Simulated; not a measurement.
# Yb8Pt4, r2SCAN: a self-consistent calculation at fixed positions

Program: an electronic-structure code (development build), plane waves with its own PAW datasets. The cell is a known structure type with other elements put in, at an estimated volume. It was generated, and needn't be a real material.

## Input

Lengths are in Å, energies in eV and positions fractional. Keys for the starting density, mixing and convergence are left out.

```yaml
crystal:
  lattice:
    - [6.859314, 0.0, 0.0]
    - [0.0, 4.673116, 0.0]
    - [0.0, 0.0, 8.538764]
  atoms:
    - { symbol: Yb, position: [0.983, 0.25, 0.675] }
    - { symbol: Yb, position: [0.517, 0.75, 0.175] }
    - { symbol: Yb, position: [0.483, 0.25, 0.825] }
    - { symbol: Yb, position: [0.017, 0.75, 0.325] }
    - { symbol: Yb, position: [0.852, 0.25, 0.074] }
    - { symbol: Yb, position: [0.648, 0.75, 0.574] }
    - { symbol: Yb, position: [0.352, 0.25, 0.426] }
    - { symbol: Yb, position: [0.148, 0.75, 0.926] }
    - { symbol: Pt, position: [0.257, 0.25, 0.103] }
    - { symbol: Pt, position: [0.243, 0.75, 0.603] }
    - { symbol: Pt, position: [0.757, 0.25, 0.397] }
    - { symbol: Pt, position: [0.743, 0.75, 0.897] }
kpoints:
  mp_grid: { grid: [3, 4, 2], shift: [0.0, 0.0, 0.5] }
magnetization:
  spin_polarized: false
scf:
  occupations: { method: fermi_dirac }
  lower_state_search: standard
hamiltonian:
  pseudopotentials: { kind: paw }
  xc: r2scan
basis:
  ecutwfc: 500
```

## Result

- Free energy: -160605.3781 eV per cell, -13383.7815 eV per atom (its zero depends on the PAW datasets)
- Energy extrapolated to zero smearing: -160604.9976 eV per cell
- Valence electrons: 264
- k-points at the start of the run: 6
- Spin: not polarised

Electrons near each atom are the smooth valence density's integral over a sphere (radii in Å: Yb 1.40, Pt 1.40). The spheres may overlap, only waves up to 11 Å⁻¹ are summed, and the values aren't ionic charges.

| Atom | Electrons |
|---|---|
| Yb 1 | 22.10 |
| Yb 2 | 22.10 |
| Yb 3 | 22.10 |
| Yb 4 | 22.10 |
| Yb 5 | 22.22 |
| Yb 6 | 22.22 |
| Yb 7 | 22.22 |
| Yb 8 | 22.22 |
| Pt 9 | 17.14 |
| Pt 10 | 17.14 |
| Pt 11 | 17.14 |
| Pt 12 | 17.14 |

Long-wave Fourier components of the smooth valence density, as the integral over the cell of the density times exp(-iG·r), in electrons:

| h k l | d, Å | Re | Im |
|---|---|---|---|
| 1 0 1 | 5.348 | 4.79 | 0.00 |
| 1 0 -1 | 5.348 | 4.79 | 0.00 |
| 0 0 2 | 4.269 | 16.2 | 0.00 |
| 0 1 1 | 4.099 | 0.73 | 0.00 |
| 0 1 -1 | 4.099 | -0.73 | 0.00 |
| 1 0 2 | 3.625 | 3.93 | 0.00 |
| 1 0 -2 | 3.625 | -3.93 | 0.00 |
| 1 1 1 | 3.519 | 8.09 | 0.00 |
| 1 1 -1 | 3.519 | 8.09 | 0.00 |
| 1 -1 1 | 3.519 | -8.09 | 0.00 |
| 1 -1 -1 | 3.519 | -8.09 | 0.00 |
| 2 0 0 | 3.430 | 0.19 | 0.00 |
| 2 0 1 | 3.183 | 18.8 | 0.00 |
| 2 0 -1 | 3.183 | -18.8 | 0.00 |

This state isn't known to be the ground state.
